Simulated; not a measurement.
# Pa4, r2SCAN: a self-consistent calculation at fixed positions

Program: an electronic-structure code (development build), plane waves with its own PAW datasets. The cell is a known structure type with other elements put in, at an estimated volume. It was generated, and needn't be a real material.

## Input

Lengths are in Å, energies in eV and positions fractional. Keys for the starting density, mixing and convergence are left out.

```yaml
crystal:
  lattice:
    - [1.645959, 2.850882, 0.0]
    - [-1.645959, 2.850882, 0.0]
    - [0.0, 0.0, 10.660354]
  atoms:
    - { symbol: Pa, position: [0.0, 0.0, 0.0] }
    - { symbol: Pa, position: [0.0, 0.0, 0.5] }
    - { symbol: Pa, position: [0.33333, 0.33334, 0.75] }
    - { symbol: Pa, position: [0.66666, 0.66667, 0.25] }
kpoints:
  mp_grid: { grid: [6, 6, 2], shift: [0.0, 0.0, 0.5] }
magnetization:
  spin_polarized: false
scf:
  occupations: { method: fermi_dirac }
  lower_state_search: "off"
hamiltonian:
  pseudopotentials: { kind: paw }
  xc: r2scan
basis:
  ecutwfc: 500
```

## Result

- Free energy: -54630.0816 eV per cell, -13657.5204 eV per atom (its zero depends on the PAW datasets)
- Energy extrapolated to zero smearing: -54629.9632 eV per cell
- Valence electrons: 52
- k-points at the start of the run: 7
- Spin: not polarised

Electrons near each atom are the smooth valence density's integral over a sphere (radii in Å: Pa 1.40). The spheres may overlap, only waves up to 11 Å⁻¹ are summed, and the values aren't ionic charges.

| Atom | Electrons |
|---|---|
| Pa 1 | 9.97 |
| Pa 2 | 9.97 |
| Pa 3 | 9.97 |
| Pa 4 | 9.97 |

Long-wave Fourier components of the smooth valence density, as its integral over the cell times exp(-iG·r), in electrons:

| h k l | d, Å | Re | Im |
|---|---|---|---|
| 0 1 0 | 2.851 | 4.23 | 0.00 |
| 1 0 0 | 2.851 | 4.23 | 0.00 |
| 1 1 0 | 2.851 | 4.23 | 0.00 |
| 0 1 1 | 2.754 | 6.76 | 0.00 |
| 0 1 -1 | 2.754 | -6.76 | 0.00 |
| 1 0 1 | 2.754 | 6.76 | 0.00 |
| 1 0 -1 | 2.754 | -6.76 | 0.00 |
| 1 1 1 | 2.754 | -6.76 | 0.00 |
| 1 1 -1 | 2.754 | 6.76 | 0.00 |
| 0 0 4 | 2.665 | 14.4 | 0.00 |
| 0 1 2 | 2.514 | 9.40 | 0.00 |
| 0 1 -2 | 2.514 | 9.40 | 0.00 |
| 1 0 2 | 2.514 | 9.40 | 0.00 |
| 1 0 -2 | 2.514 | 9.40 | 0.00 |

This state isn't known to be the ground state.
